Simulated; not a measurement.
# Ga2Ag2, PBE: a self-consistent calculation at fixed positions

Program: an electronic-structure code (development build), plane waves with its own PAW datasets. The cell is a slab in vacuum. It was generated, and needn't be a real material.

## Input

Lengths are in Å, energies in eV and positions fractional. Keys for the starting density, mixing and convergence are left out.

```yaml
crystal:
  lattice:
    - [3.206288, 0.0, 0.0]
    - [0.075626, 3.188304, 0.0]
    - [0.0, 0.0, 17.407515]
  atoms:
    - { symbol: Ga, position: [0.533256, 0.447166, 0.044975] }
    - { symbol: Ga, position: [0.549042, 0.536676, 0.231319] }
    - { symbol: Ag, position: [0.051809, 0.870079, 0.127828] }
    - { symbol: Ag, position: [0.022584, 0.055642, 0.316625] }
kpoints:
  mp_grid: { grid: [6, 6, 1], shift: [0.0, 0.5, 0.0] }
magnetization:
  spin_polarized: false
scf:
  occupations: { method: fermi_dirac }
  lower_state_search: "off"
hamiltonian:
  pseudopotentials: { kind: paw }
  xc: pbe
basis:
  ecutwfc: 420
```

## Result

- Free energy: -22745.8966 eV per cell, -5686.4741 eV per atom (its zero depends on the PAW datasets)
- Energy extrapolated to zero smearing: -22745.8661 eV per cell
- Valence electrons: 64
- k-points at the start of the run: 18
- Spin: not polarised

Electrons near each atom are the smooth valence density's integral over a sphere (radii in Å: Ga 1.40, Ag 1.40). The spheres may overlap, only waves up to 11 Å⁻¹ are summed, and the values aren't ionic charges.

| Atom | Electrons |
|---|---|
| Ga 1 | 11.90 |
| Ga 2 | 12.04 |
| Ag 3 | 18.24 |
| Ag 4 | 18.03 |

Long-wave Fourier components of the smooth valence density, as its integral over the cell times exp(-iG·r), in electrons:

| h k l | d, Å | Re | Im |
|---|---|---|---|
| 0 0 1 | 17.407 | 19.2 | -46.9 |
| 0 0 2 | 8.704 | -14.3 | -14.1 |
| 0 0 3 | 5.803 | 7.15 | -3.82 |
| 0 0 4 | 4.352 | -2.88 | -19.1 |
| 0 0 5 | 3.482 | -14.1 | -0.23 |
| 1 0 0 | 3.205 | 7.43 | -1.29 |
| 0 1 0 | 3.188 | 3.39 | 4.20 |
| 1 0 1 | 3.152 | -7.72 | -9.32 |
| 1 0 -1 | 3.152 | -5.04 | 9.35 |
| 0 1 1 | 3.136 | -4.18 | -0.37 |
| 0 1 -1 | 3.136 | -12.2 | 11.9 |
| 1 0 2 | 3.008 | -8.96 | 4.31 |
| 1 0 -2 | 3.008 | -6.79 | -3.82 |
| 0 1 2 | 2.994 | 4.43 | 4.87 |

This state isn't known to be the ground state.
